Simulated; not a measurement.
# Cd2Sb4S8, PBE: a self-consistent calculation at fixed positions

Program: an electronic-structure code (development build), plane waves with its own PAW datasets. The cell is disordered. It was generated, and needn't be a real material.

## Input

Lengths are in Å, energies in eV and positions fractional. Keys for the starting density, mixing and convergence are left out.

```yaml
crystal:
  lattice:
    - [6.948914, -0.197165, -0.927759]
    - [0.94546, 6.581172, 1.216313]
    - [0.114684, -1.201001, 7.733623]
  atoms:
    - { symbol: Cd, position: [0.282133, 0.423195, 0.800311] }
    - { symbol: Cd, position: [0.013074, 0.251933, 0.087493] }
    - { symbol: Sb, position: [0.593586, 0.063135, 0.070098] }
    - { symbol: Sb, position: [0.550692, 0.70281, 0.583612] }
    - { symbol: Sb, position: [0.878116, 0.948967, 0.424895] }
    - { symbol: Sb, position: [0.711859, 0.240894, 0.709257] }
    - { symbol: S, position: [0.275083, 0.887464, 0.233933] }
    - { symbol: S, position: [0.94382, 0.510823, 0.51974] }
    - { symbol: S, position: [0.903867, 0.840649, 0.855485] }
    - { symbol: S, position: [0.641938, 0.423578, 0.283399] }
    - { symbol: S, position: [0.290888, 0.879421, 0.833509] }
    - { symbol: S, position: [0.252495, 0.13287, 0.509393] }
    - { symbol: S, position: [0.258158, 0.494528, 0.334474] }
    - { symbol: S, position: [0.615474, 0.63451, 0.971157] }
kpoints:
  mp_grid: { grid: [3, 3, 3], shift: [0.0, 0.0, 0.5] }
magnetization:
  spin_polarized: false
scf:
  occupations: { method: fermi_dirac }
  lower_state_search: "off"
hamiltonian:
  pseudopotentials: { kind: paw }
  xc: pbe
basis:
  ecutwfc: 420
```

## Result

- Free energy: -49656.4177 eV per cell, -3546.8870 eV per atom (its zero depends on the PAW datasets)
- Energy extrapolated to zero smearing: -49656.2569 eV per cell
- Valence electrons: 148
- k-points at the start of the run: 14
- Spin: not polarised

Electrons near each atom are the smooth valence density's integral over a sphere (radii in Å: Cd 1.40, Sb 1.40, S 1.32). The spheres may overlap, only waves up to 11 Å⁻¹ are summed, and the values aren't ionic charges.

| Atom | Electrons |
|---|---|
| Cd 1 | 18.50 |
| Cd 2 | 18.49 |
| Sb 3 | 12.77 |
| Sb 4 | 12.75 |
| Sb 5 | 12.77 |
| Sb 6 | 12.80 |
| S 7 | 4.95 |
| S 8 | 4.99 |
| S 9 | 4.96 |
| S 10 | 4.96 |
| S 11 | 4.96 |
| S 12 | 4.93 |
| S 13 | 4.92 |
| S 14 | 4.97 |

Long-wave Fourier components of the smooth valence density, as its integral over the cell times exp(-iG·r), in electrons:

| h k l | d, Å | Re | Im |
|---|---|---|---|
| 0 0 1 | 7.772 | 4.05 | 11.6 |
| 1 0 0 | 6.940 | -3.03 | 5.87 |
| 0 1 0 | 6.728 | 0.84 | -19.2 |
| 1 0 -1 | 5.500 | -2.86 | 7.28 |
| 0 1 1 | 5.192 | 1.82 | -37.7 |
| 1 1 0 | 5.068 | 4.68 | 2.35 |
| 0 1 -1 | 4.987 | 3.92 | -3.31 |
| 1 0 1 | 4.904 | 7.38 | -22.2 |
| 1 -1 0 | 4.624 | 7.71 | 33.1 |
| 1 1 -1 | 4.353 | 4.73 | -4.19 |
| 1 -1 -1 | 4.170 | -10.1 | 5.00 |
| 1 1 1 | 4.145 | -20.9 | 0.23 |
| 0 0 2 | 3.886 | 2.65 | -8.06 |
| 1 -1 1 | 3.803 | -14.7 | 12.8 |

This state isn't known to be the ground state.
